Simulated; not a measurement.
# Ge4Nd2Ni4, PBE: a self-consistent calculation at fixed positions

Program: an electronic-structure code (development build), plane waves with its own PAW datasets. The cell is a known structure type with other elements put in, then strained and with its atoms displaced. It was generated, and needn't be a real material.

## Input

Lengths are in Å, energies in eV and positions fractional. Keys for the starting density, mixing and convergence are left out.

```yaml
crystal:
  lattice:
    - [3.849967, -0.0374, -0.066073]
    - [-0.0374, 3.927768, -0.028469]
    - [-0.160977, -0.069362, 9.600097]
  atoms:
    - { symbol: Ge, position: [0.709145, 0.236836, 0.500948] }
    - { symbol: Ge, position: [0.252851, 0.724809, 0.496744] }
    - { symbol: Ge, position: [0.273841, 0.291439, 0.874742] }
    - { symbol: Ge, position: [0.742156, 0.767987, 0.11754] }
    - { symbol: Nd, position: [0.268496, 0.257272, 0.247459] }
    - { symbol: Nd, position: [0.730799, 0.738283, 0.766436] }
    - { symbol: Ni, position: [0.78359, 0.236175, 0.011806] }
    - { symbol: Ni, position: [0.252714, 0.751981, 0.997254] }
    - { symbol: Ni, position: [0.233977, 0.266083, 0.622767] }
    - { symbol: Ni, position: [0.740655, 0.769276, 0.363619] }
kpoints:
  mp_grid: { grid: [5, 5, 2], shift: [0.5, 0.5, 0.0] }
magnetization:
  spin_polarized: false
scf:
  occupations: { method: fermi_dirac }
  lower_state_search: "off"
hamiltonian:
  pseudopotentials: { kind: paw }
  xc: pbe
basis:
  ecutwfc: 420
```

## Result

- Free energy: -55202.3424 eV per cell, -5520.2342 eV per atom (its zero depends on the PAW datasets)
- Energy extrapolated to zero smearing: -55201.7985 eV per cell
- Valence electrons: 156
- k-points at the start of the run: 26
- Spin: not polarised

Electrons near each atom are the smooth valence density's integral over a sphere (radii in Å: Ge 1.40, Nd 1.40, Ni 1.38). The spheres may overlap, only waves up to 11 Å⁻¹ are summed, and the values aren't ionic charges.

| Atom | Electrons |
|---|---|
| Ge 1 | 13.55 |
| Ge 2 | 13.54 |
| Ge 3 | 13.64 |
| Ge 4 | 13.81 |
| Nd 5 | 11.70 |
| Nd 6 | 11.69 |
| Ni 7 | 18.27 |
| Ni 8 | 18.31 |
| Ni 9 | 18.32 |
| Ni 10 | 18.23 |

Long-wave Fourier components of the smooth valence density, as its integral over the cell times exp(-iG·r), in electrons:

| h k l | d, Å | Re | Im |
|---|---|---|---|
| 0 0 1 | 9.595 | 5.06 | -1.81 |
| 0 0 2 | 4.798 | 34.7 | 0.19 |
| 0 1 0 | 3.927 | -1.68 | 0.20 |
| 1 0 0 | 3.848 | -3.68 | -0.55 |
| 0 1 -1 | 3.654 | -17.6 | 7.92 |
| 0 1 1 | 3.615 | 19.7 | -3.06 |
| 1 0 -1 | 3.614 | -17.5 | 1.38 |
| 1 0 1 | 3.530 | 24.7 | 2.61 |
| 0 0 3 | 3.198 | 13.3 | -0.69 |
| 0 1 -2 | 3.061 | 14.0 | -0.22 |
| 1 0 -2 | 3.053 | 8.14 | 1.72 |
| 0 1 2 | 3.017 | -11.4 | -2.06 |
| 1 0 2 | 2.953 | -4.78 | -5.67 |
| 1 -1 0 | 2.776 | 11.8 | 11.3 |

This state isn't known to be the ground state.
